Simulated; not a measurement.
# La2Fe2As2O2, PBE: a self-consistent calculation at fixed positions

Program: an electronic-structure code (development build), plane waves with its own PAW datasets. The cell matches entry 4107570 of the Crystallography Open Database, at 0.984 times its volume per atom.

## Input

Lengths are in Å, energies in eV and positions fractional. Keys for the starting density, mixing and convergence are left out.

```yaml
crystal:
  lattice:
    - [4.013547, 0.0, 0.0]
    - [0.0, 4.013547, 0.0]
    - [0.0, 0.0, 8.693716]
  atoms:
    - { symbol: La, position: [0.25, 0.25, 0.14154] }
    - { symbol: La, position: [0.75, 0.75, 0.85846] }
    - { symbol: Fe, position: [0.75, 0.25, 0.5] }
    - { symbol: Fe, position: [0.25, 0.75, 0.5] }
    - { symbol: As, position: [0.25, 0.25, 0.6512] }
    - { symbol: As, position: [0.75, 0.75, 0.3488] }
    - { symbol: O, position: [0.75, 0.25, 0.0] }
    - { symbol: O, position: [0.25, 0.75, 0.0] }
kpoints:
  mp_grid: { grid: [5, 5, 2], shift: [0.5, 0.5, 0.5] }
magnetization:
  spin_polarized: false
scf:
  occupations: { method: fermi_dirac }
  lower_state_search: "off"
hamiltonian:
  pseudopotentials: { kind: paw }
  xc: pbe
basis:
  ecutwfc: 420
```

## Result

- Free energy: -32317.6726 eV per cell, -4039.7091 eV per atom (its zero depends on the PAW datasets)
- Energy extrapolated to zero smearing: -32317.5994 eV per cell
- Valence electrons: 96
- k-points at the start of the run: 6
- Spin: not polarised

Electrons near each atom are the smooth valence density's integral over a sphere (radii in Å: La 1.40, Fe 1.40, As 1.40, O 0.95). The spheres may overlap, only waves up to 11 Å⁻¹ are summed, and the values aren't ionic charges.

| Atom | Electrons |
|---|---|
| La 1 | 8.33 |
| La 2 | 8.33 |
| Fe 3 | 15.81 |
| Fe 4 | 15.81 |
| As 5 | 14.33 |
| As 6 | 14.33 |
| O 7 | 5.73 |
| O 8 | 5.73 |

Long-wave Fourier components of the smooth valence density, as its integral over the cell times exp(-iG·r), in electrons:

| h k l | d, Å | Re | Im |
|---|---|---|---|
| 0 0 1 | 8.694 | -23.4 | 0.00 |
| 0 0 2 | 4.347 | 27.1 | 0.00 |
| 0 1 1 | 3.644 | 10.0 | 0.00 |
| 0 1 -1 | 3.644 | -10.0 | 0.00 |
| 1 0 1 | 3.644 | 10.0 | 0.00 |
| 1 0 -1 | 3.644 | -10.0 | 0.00 |
| 0 1 2 | 2.949 | -26.5 | 0.00 |
| 0 1 -2 | 2.949 | 26.5 | 0.00 |
| 1 0 2 | 2.949 | -26.5 | 0.00 |
| 1 0 -2 | 2.949 | 26.5 | 0.00 |
| 0 0 3 | 2.898 | -1.39 | 0.00 |
| 1 1 0 | 2.838 | 4.19 | 0.00 |
| 1 -1 0 | 2.838 | -4.19 | 0.00 |
| 1 1 1 | 2.698 | -6.35 | 0.00 |

This state isn't known to be the ground state.
